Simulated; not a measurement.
# As4Na2Fe2, PBE: a self-consistent calculation at fixed positions

Program: an electronic-structure code (development build), plane waves with its own PAW datasets. The cell is a known structure type with other elements put in, then strained and with its atoms displaced. It was generated, and needn't be a real material.

## Input

Lengths are in Å, energies in eV and positions fractional. Keys for the starting density, mixing and convergence are left out.

```yaml
crystal:
  lattice:
    - [-0.005189, 0.006143, 5.508235]
    - [6.386537, 0.000618, -0.006005]
    - [3.196399, 5.526182, -2.75096]
  atoms:
    - { symbol: As, position: [0.839148, 0.06205, 0.226924] }
    - { symbol: As, position: [0.653641, 0.919323, 0.780356] }
    - { symbol: As, position: [0.124858, 0.303045, 0.77684] }
    - { symbol: As, position: [0.360554, 0.722832, 0.209093] }
    - { symbol: Na, position: [0.268986, 0.737831, 0.531381] }
    - { symbol: Na, position: [0.714125, 0.287053, 0.430076] }
    - { symbol: Fe, position: [0.05052, 0.979264, 0.004313] }
    - { symbol: Fe, position: [0.486163, 0.974337, 0.016087] }
kpoints:
  mp_grid: { grid: [4, 3, 3], shift: [0.0, 0.5, 0.5] }
magnetization:
  spin_polarized: false
scf:
  occupations: { method: gaussian, width: 0.0298 }
  lower_state_search: "off"
hamiltonian:
  pseudopotentials: { kind: paw }
  xc: pbe
basis:
  ecutwfc: 420
```

## Result

- Free energy: -31354.8005 eV per cell, -3919.3501 eV per atom (its zero depends on the PAW datasets)
- Energy extrapolated to zero smearing: -31354.7986 eV per cell
- Valence electrons: 110
- k-points at the start of the run: 19
- Spin: not polarised

Electrons near each atom are the smooth valence density's integral over a sphere (radii in Å: As 1.40, Na 1.40, Fe 1.40). The spheres may overlap, only waves up to 11 Å⁻¹ are summed, and the values aren't ionic charges.

| Atom | Electrons |
|---|---|
| As 1 | 14.14 |
| As 2 | 14.10 |
| As 3 | 14.27 |
| As 4 | 15.51 |
| Na 5 | 8.50 |
| Na 6 | 8.46 |
| Fe 7 | 16.98 |
| Fe 8 | 16.89 |

Long-wave Fourier components of the smooth valence density, as its integral over the cell times exp(-iG·r), in electrons:

| h k l | d, Å | Re | Im |
|---|---|---|---|
| 0 1 1 | 5.531 | 42.2 | 1.09 |
| 0 1 0 | 5.530 | 43.1 | 6.29 |
| 0 0 1 | 5.529 | 23.6 | -3.51 |
| 1 0 0 | 4.935 | -2.88 | -3.21 |
| 1 0 -1 | 4.926 | -3.31 | -9.83 |
| 1 -1 -1 | 4.175 | 14.4 | -7.11 |
| 1 1 0 | 4.167 | 13.7 | -5.13 |
| 1 -1 0 | 3.334 | -15.7 | 32.8 |
| 1 1 1 | 3.331 | -12.0 | -42.6 |
| 1 -1 -2 | 3.329 | -12.9 | -45.2 |
| 1 1 -1 | 3.325 | -13.2 | 31.8 |
| 0 2 1 | 3.193 | 9.14 | 5.21 |
| 0 1 2 | 3.193 | 22.2 | 1.23 |
| 0 1 -1 | 3.192 | 20.4 | 7.35 |

This state isn't known to be the ground state.
